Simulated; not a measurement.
# Se, PBE: a self-consistent calculation at fixed positions

Program: an electronic-structure code (development build), plane waves with its own PAW datasets. The system is an isolated atom, molecule or cluster in a periodic box.

## Input

Lengths are in Å, energies in eV and positions fractional. Keys for the starting density, mixing and convergence are left out.

```yaml
crystal:
  lattice:
    - [6.560713, 0.0, 0.0]
    - [0.0, 9.551101, 0.0]
    - [0.0, 0.0, 5.909734]
  atoms:
    - { symbol: Se, position: [0.895556, 0.136368, 0.810549] }
kpoints:
  mp_grid: { grid: [1, 1, 1], shift: [0.0, 0.0, 0.0] }
magnetization:
  spin_polarized: false
scf:
  occupations: { method: fermi_dirac }
  lower_state_search: "off"
hamiltonian:
  pseudopotentials: { kind: paw }
  xc: pbe
basis:
  ecutwfc: 420
```

## Result

- Free energy: -5465.8851 eV per cell, -5465.8851 eV per atom (its zero depends on the PAW datasets)
- Energy extrapolated to zero smearing: -5465.6944 eV per cell
- Valence electrons: 16
- k-points at the start of the run: 1
- Spin: not polarised

Electrons near each atom are the smooth valence density's integral over a sphere (radii in Å: Se 1.40). The spheres may overlap, only waves up to 11 Å⁻¹ are summed, and the values aren't ionic charges.

| Atom | Electrons |
|---|---|
| Se 1 | 14.46 |

Long-wave Fourier components of the smooth valence density, as its integral over the cell times exp(-iG·r), in electrons:

| h k l | d, Å | Re | Im |
|---|---|---|---|
| 0 1 0 | 9.551 | 9.98 | -11.5 |
| 1 0 0 | 6.561 | 11.5 | 8.85 |
| 0 0 1 | 5.910 | 5.28 | 13.2 |
| 1 1 0 | 5.408 | 13.6 | -2.77 |
| 1 -1 0 | 5.408 | 0.80 | 13.9 |
| 0 1 1 | 5.026 | 12.9 | 4.46 |
| 0 1 -1 | 5.026 | -6.25 | -12.1 |
| 0 2 0 | 4.776 | -1.90 | -13.2 |
| 1 0 1 | 4.391 | -3.55 | 12.5 |
| 1 0 -1 | 4.391 | 11.2 | -6.63 |
| 1 1 1 | 3.990 | 6.88 | 10.5 |
| 1 1 -1 | 3.990 | 2.24 | -12.3 |
| 1 -1 1 | 3.990 | -11.4 | 5.32 |
| 1 -1 -1 | 3.990 | 11.9 | 3.98 |

This state isn't known to be the ground state.
